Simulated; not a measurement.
# Pb2O7N2Br2, a composed functional: a self-consistent calculation at fixed positions

Program: an electronic-structure code (development build), plane waves with its own PAW datasets. The cell is a known structure type with other elements put in, at an estimated volume, with no exact symmetry. It was generated, and needn't be a real material.

## Input

Lengths are in Å, energies in eV and positions fractional. Keys for the starting density, mixing and convergence are left out.

```yaml
crystal:
  lattice:
    - [-5.59058308, -0.01985561, 0.00643116]
    - [-0.00610565, -0.02349204, 5.29998392]
    - [0.02585842, 8.07670838, 2.61395762]
  atoms:
    - { symbol: Pb, position: [0.002068, 0.121757, 0.755667] }
    - { symbol: Pb, position: [0.997295, 0.876361, 0.240972] }
    - { symbol: O, position: [0.500723, 0.292097, 0.763064] }
    - { symbol: O, position: [0.501577, 0.056837, 0.236495] }
    - { symbol: O, position: [0.284355, 0.672394, 0.623018] }
    - { symbol: O, position: [0.709463, 0.303348, 0.373786] }
    - { symbol: O, position: [0.715968, 0.677348, 0.624769] }
    - { symbol: O, position: [0.285949, 0.302873, 0.377409] }
    - { symbol: "N", position: [0.503149, 0.547286, 0.680379] }
    - { symbol: "N", position: [0.502595, 0.231093, 0.321322] }
    - { symbol: Br, position: [0.750959, 0.76179, 0.999195] }
    - { symbol: Br, position: [0.25056, 0.762896, 0.996761] }
    - { symbol: O, position: [0.001802, 0.279287, 0.003347] }
kpoints:
  mp_grid: { grid: [3, 4, 3], shift: [0.0, 0.0, 0.0] }
magnetization:
  spin_polarized: false
scf:
  occupations: { method: fermi_dirac }
  lower_state_search: "off"
hamiltonian:
  pseudopotentials: { kind: paw }
  xc:
    exchange: { pbe: { weight: 1.0, kappa: 1.035, mu: 0.1658 } }
    correlation: pbesol
basis:
  ecutwfc: 420
```

## Result

- Free energy: -33897.1564 eV per cell, -2607.4736 eV per atom (its zero depends on the PAW datasets)
- Energy extrapolated to zero smearing: -33897.0527 eV per cell
- Valence electrons: 94
- k-points at the start of the run: 19
- Spin: not polarised

Electrons near each atom are the smooth valence density's integral over a sphere (radii in Å: Pb 1.40, O 0.95, N 1.02, Br 1.40). The spheres may overlap, only waves up to 11 Å⁻¹ are summed, and the values aren't ionic charges.

| Atom | Electrons |
|---|---|
| Pb 1 | 11.81 |
| Pb 2 | 11.83 |
| O 3 | 5.77 |
| O 4 | 5.75 |
| O 5 | 5.63 |
| O 6 | 5.74 |
| O 7 | 5.64 |
| O 8 | 5.63 |
| N 9 | 5.68 |
| N 10 | 5.79 |
| Br 11 | 6.07 |
| Br 12 | 6.07 |
| O 13 | 5.34 |

Long-wave Fourier components of the smooth valence density, as its integral over the cell times exp(-iG·r), in electrons:

| h k l | d, Å | Re | Im |
|---|---|---|---|
| 0 0 1 | 8.088 | -0.14 | 0.03 |
| 1 0 0 | 5.590 | 3.59 | 0.15 |
| 0 1 0 | 5.050 | 6.94 | -5.79 |
| 0 1 1 | 5.023 | 7.54 | -5.42 |
| 1 0 -1 | 4.614 | 11.8 | -0.01 |
| 1 0 1 | 4.584 | 12.6 | 0.13 |
| 0 0 2 | 4.044 | -19.5 | -0.38 |
| 0 1 -1 | 3.797 | 8.75 | 14.0 |
| 0 1 2 | 3.763 | 8.16 | 13.6 |
| 1 1 0 | 3.756 | 12.9 | 4.58 |
| 1 -1 0 | 3.739 | 13.5 | -4.32 |
| 1 -1 -1 | 3.737 | 12.9 | -4.20 |
| 1 1 1 | 3.736 | 13.4 | 3.78 |
| 1 0 -2 | 3.288 | 1.34 | 0.25 |

This state isn't known to be the ground state.
